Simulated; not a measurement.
# F2Yb2, a composed functional: a self-consistent calculation at fixed positions

Program: an electronic-structure code (development build), plane waves with its own PAW datasets. The cell is a known structure type with other elements put in, then strained and with its atoms displaced. It was generated, and needn't be a real material.

## Input

Lengths are in Å, energies in eV and positions fractional. Keys for the starting density, mixing and convergence are left out.

```yaml
crystal:
  lattice:
    - [3.156186, -0.017321, 0.030357]
    - [-1.593093, 2.761236, -0.054606]
    - [-1.505271, 0.809473, 8.18391]
  atoms:
    - { symbol: F, position: [0.384479, 0.612638, 0.164687] }
    - { symbol: F, position: [0.603074, 0.383993, 0.834012] }
    - { symbol: Yb, position: [0.230142, 0.805906, 0.644476] }
    - { symbol: Yb, position: [0.785153, 0.200964, 0.351348] }
kpoints:
  mp_grid: { grid: [7, 7, 3], shift: [0.0, 0.5, 0.0] }
magnetization:
  spin_polarized: false
scf:
  occupations: { method: fermi_dirac, width: 0.0104 }
  lower_state_search: standard
hamiltonian:
  pseudopotentials: { kind: paw }
  xc: { exchange: r2scan, correlation: pbesol }
basis:
  ecutwfc: 500
```

## Result

- Free energy: -29260.1097 eV per cell, -7315.0274 eV per atom (its zero depends on the PAW datasets)
- Energy extrapolated to zero smearing: -29260.1096 eV per cell
- Valence electrons: 62
- k-points at the start of the run: 74
- Spin: not polarised

Electrons near each atom are the smooth valence density's integral over a sphere (radii in Å: F 0.96, Yb 1.40). The spheres may overlap, only waves up to 11 Å⁻¹ are summed, and the values aren't ionic charges.

| Atom | Electrons |
|---|---|
| F 1 | 6.72 |
| F 2 | 6.72 |
| Yb 3 | 22.27 |
| Yb 4 | 22.27 |

Long-wave Fourier components of the smooth valence density, as its integral over the cell times exp(-iG·r), in electrons:

| h k l | d, Å | Re | Im |
|---|---|---|---|
| 0 0 1 | 8.209 | -20.3 | -0.33 |
| 0 0 2 | 4.104 | -15.7 | -0.30 |
| 0 1 0 | 2.743 | 2.05 | -0.30 |
| 0 0 3 | 2.736 | 18.2 | 1.01 |
| 1 -1 -1 | 2.724 | -3.59 | -0.37 |
| 1 0 0 | 2.709 | -2.87 | -0.56 |
| 1 -1 0 | 2.702 | -25.1 | 0.76 |
| 0 1 1 | 2.669 | -26.9 | 0.27 |
| 1 0 -1 | 2.659 | -25.3 | 1.70 |
| 0 1 -1 | 2.539 | 7.09 | -0.64 |
| 1 0 1 | 2.494 | 10.7 | -1.10 |
| 1 -1 -2 | 2.483 | 11.1 | -1.26 |
| 1 -1 1 | 2.433 | 35.0 | -0.05 |
| 1 0 -2 | 2.382 | 34.1 | -1.60 |

This state isn't known to be the ground state.
